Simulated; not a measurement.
# Na2ScSe4, r2SCAN: a self-consistent calculation at fixed positions

Program: an electronic-structure code (development build), plane waves with its own PAW datasets. The cell is a crystal's, with a point defect. It was generated, and needn't be a real material.

## Input

Lengths are in Å, energies in eV and positions fractional. Keys for the starting density, mixing and convergence are left out.

```yaml
crystal:
  lattice:
    - [6.254655, 3.322574, 0.009535]
    - [-2.133392, 3.406591, 0.000673]
    - [2.092689, 1.113402, 6.775614]
  atoms:
    - { symbol: Na, position: [0.998169, 0.994423, 0.003019] }
    - { symbol: Na, position: [0.503305, 0.492178, 0.002366] }
    - { symbol: Sc, position: [0.999032, 0.487316, 0.50162] }
    - { symbol: Se, position: [0.262676, 0.502201, 0.722864] }
    - { symbol: Se, position: [0.757187, 0.99687, 0.718651] }
    - { symbol: Se, position: [0.239519, 0.008186, 0.278173] }
    - { symbol: Se, position: [0.733573, 0.497766, 0.283907] }
kpoints:
  mp_grid: { grid: [3, 5, 3], shift: [0.0, 0.5, 0.5] }
magnetization:
  spin_polarized: false
scf:
  occupations: { method: gaussian, width: 0.014 }
  lower_state_search: "off"
hamiltonian:
  pseudopotentials: { kind: paw }
  xc: r2scan
basis:
  ecutwfc: 500
```

## Result

- Free energy: -27036.4020 eV per cell, -3862.3431 eV per atom (its zero depends on the PAW datasets)
- Energy extrapolated to zero smearing: -27036.4017 eV per cell
- Valence electrons: 93
- k-points at the start of the run: 23
- Spin: not polarised

Electrons near each atom are the smooth valence density's integral over a sphere (radii in Å: Na 1.40, Sc 1.40, Se 1.40). The spheres may overlap, only waves up to 11 Å⁻¹ are summed, and the values aren't ionic charges.

| Atom | Electrons |
|---|---|
| Na 1 | 8.25 |
| Na 2 | 8.23 |
| Sc 3 | 9.33 |
| Se 4 | 14.76 |
| Se 5 | 14.96 |
| Se 6 | 14.96 |
| Se 7 | 14.76 |

Long-wave Fourier components of the smooth valence density, as its integral over the cell times exp(-iG·r), in electrons:

| h k l | d, Å | Re | Im |
|---|---|---|---|
| 0 0 1 | 6.772 | -4.14 | -0.12 |
| 1 0 0 | 6.667 | 8.36 | 0.30 |
| 1 0 1 | 5.808 | -8.95 | -0.58 |
| 1 0 -1 | 4.119 | -7.34 | -0.67 |
| 0 1 0 | 4.009 | -7.46 | -1.14 |
| 1 -1 0 | 3.543 | 11.1 | -0.06 |
| 1 0 2 | 3.527 | 7.62 | 0.50 |
| 2 0 1 | 3.482 | 9.07 | -0.33 |
| 0 1 1 | 3.451 | 5.83 | 0.31 |
| 0 1 -1 | 3.449 | 8.07 | 0.75 |
| 1 -1 1 | 3.393 | -25.9 | -2.10 |
| 0 0 2 | 3.386 | -22.8 | -0.13 |
| 1 1 0 | 3.338 | 9.99 | -0.05 |
| 2 0 0 | 3.333 | -25.3 | -1.06 |

This state isn't known to be the ground state.
